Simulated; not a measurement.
# FeNi, PBE: a self-consistent calculation at fixed positions

Program: an electronic-structure code (development build), plane waves with its own PAW datasets. The cell is a known structure type with other elements put in, at an estimated volume, with no exact symmetry. It was generated, and needn't be a real material.

## Input

Lengths are in Å, energies in eV and positions fractional. Keys for the starting density, mixing and convergence are left out.

```yaml
crystal:
  lattice:
    - [2.83074774, 0.0312929, -0.09370797]
    - [-0.00312128, 2.77674614, 0.00345642]
    - [0.06162474, 0.02343939, 2.7954233]
  atoms:
    - { symbol: Fe, position: [0.976226738, 0.98543484, 0.034759459], spin: 2.35, spin_axis: [-0.69504, -0.69219, 0.19439] }
    - { symbol: Ni, position: [0.491746005, 0.47916067, 0.480016168], spin: 1.17, spin_axis: [-0.71973, -0.6901, -0.0758] }
kpoints:
  mp_grid: { grid: [6, 6, 6], shift: [0.5, 0.0, 0.0] }
magnetization:
  noncollinear: true
  spin_orbit: false
scf:
  occupations: { method: gaussian, width: 0.0379 }
hamiltonian:
  pseudopotentials: { kind: paw }
  xc: pbe
basis:
  ecutwfc: 420
```

## Result

The moments were held by a constraint that the input above leaves out: spin_locking {"lock_directions": true}.

- Free energy: -10319.9096 eV per cell, -5159.9548 eV per atom (its zero depends on the PAW datasets)
- Energy extrapolated to zero smearing: -10319.9086 eV per cell
- Valence electrons: 34
- k-points at the start of the run: 108
- Spin: spinor wavefunctions
- Total spin moment of the cell: about (-2.4, -2.3, 0.5) μB

Electrons near each atom are the smooth valence density's integral over a sphere (radii in Å: Fe 1.40, Ni 1.38). The spheres may overlap, only waves up to 11 Å⁻¹ are summed, and the values aren't ionic charges. The spin moments are the program's own, under a smooth weight round each atom that overlaps its neighbours', so an atom can show some of a neighbour's spin and they needn't add up to the total.

| Atom | Electrons | Spin moment (x, y, z), μB |
|---|---|---|
| Fe 1 | 15.96 | -1.78, -1.77, 0.50 |
| Ni 2 | 18.05 | -0.58, -0.56, -0.04 |

Long-wave Fourier components of the smooth valence density, as its integral over the cell times exp(-iG·r), in electrons:

| h k l | d, Å | Re | Im |
|---|---|---|---|
| 1 0 0 | 2.832 | -2.29 | 0.96 |
| 0 0 1 | 2.796 | -2.35 | -4.04 |
| 0 1 0 | 2.776 | -2.13 | -0.72 |
| 1 0 -1 | 2.001 | 18.2 | 2.23 |
| 1 1 0 | 1.993 | 18.3 | 3.88 |
| 0 1 1 | 1.980 | 18.2 | 1.58 |
| 1 0 1 | 1.979 | 18.4 | 1.25 |
| 1 -1 0 | 1.973 | 18.5 | -0.34 |
| 0 1 -1 | 1.961 | 18.1 | 2.55 |
| 1 1 -1 | 1.623 | -2.58 | 2.45 |
| 1 -1 -1 | 1.623 | -1.98 | 3.54 |
| 1 1 1 | 1.622 | -1.50 | -2.44 |
| 1 -1 1 | 1.601 | -1.97 | -1.43 |
| 2 0 0 | 1.416 | 12.4 | 2.34 |
